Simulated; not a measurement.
# Nb2S2C, B3LYP: a self-consistent calculation at fixed positions

Program: an electronic-structure code (development build), plane waves with its own PAW datasets. The cell is strained, with displaced atoms. It was generated, and needn't be a real material.

## Input

Lengths are in Å, energies in eV and positions fractional. Keys for the starting density, mixing and convergence are left out.

```yaml
crystal:
  lattice:
    - [3.193964, 0.020073, -0.021996]
    - [-1.579598, 2.777821, 0.019897]
    - [-0.05751, 0.026866, 8.362178]
  atoms:
    - { symbol: Nb, position: [0.295677, 0.645934, 0.142213] }
    - { symbol: Nb, position: [0.659702, 0.354542, 0.869478] }
    - { symbol: S, position: [0.321884, 0.641932, 0.669032] }
    - { symbol: S, position: [0.706762, 0.378825, 0.336644] }
    - { symbol: C, position: [0.965833, 0.983044, 0.000409] }
kpoints:
  mp_grid: { grid: [4, 4, 1], shift: [0, 0, 0] }
magnetization:
  spin_polarized: false
scf:
  occupations: { method: fermi_dirac }
hamiltonian:
  pseudopotentials: { kind: paw }
  xc: b3lyp
basis:
  ecutwfc: 420
```

## Result

The hybrid ran on the mesh above. Its free energy and density were then corrected to a 6×6×2 mesh, by adding the change that a BLYP run showed between the two meshes.

- Free energy: -11196.6165 eV per cell, -2239.3233 eV per atom (its zero depends on the PAW datasets)
- Valence electrons: 42
- k-points at the start of the run: 10
- Spin: not polarised

Electrons near each atom are the smooth valence density's integral over a sphere (radii in Å: Nb 1.40, S 1.32, C 1.06). The spheres may overlap, only waves up to 11 Å⁻¹ are summed, and the values aren't ionic charges.

| Atom | Electrons |
|---|---|
| Nb 1 | 11.76 |
| Nb 2 | 11.79 |
| S 3 | 5.46 |
| S 4 | 5.52 |
| C 5 | 4.21 |

Long-wave Fourier components of the smooth valence density, as its integral over the cell times exp(-iG·r), in electrons:

| h k l | d, Å | Re | Im |
|---|---|---|---|
| 0 0 1 | 8.361 | 13.7 | -0.48 |
| 0 0 2 | 4.181 | -3.32 | 0.30 |
| 0 1 0 | 2.788 | -8.51 | 0.45 |
| 0 0 3 | 2.787 | -3.45 | 0.89 |
| 1 0 0 | 2.786 | -4.51 | -0.08 |
| 1 -1 0 | 2.756 | -5.51 | -0.52 |
| 1 0 -1 | 2.650 | 4.21 | 1.54 |
| 0 1 1 | 2.650 | 3.12 | 0.26 |
| 0 1 -1 | 2.639 | -5.43 | -0.36 |
| 1 0 1 | 2.636 | -4.90 | -1.15 |
| 1 -1 -1 | 2.630 | -4.85 | -1.82 |
| 1 -1 1 | 2.606 | 3.89 | 0.77 |
| 1 0 -2 | 2.328 | 13.7 | 2.20 |
| 0 1 2 | 2.326 | 13.0 | -0.75 |

This state isn't known to be the ground state.
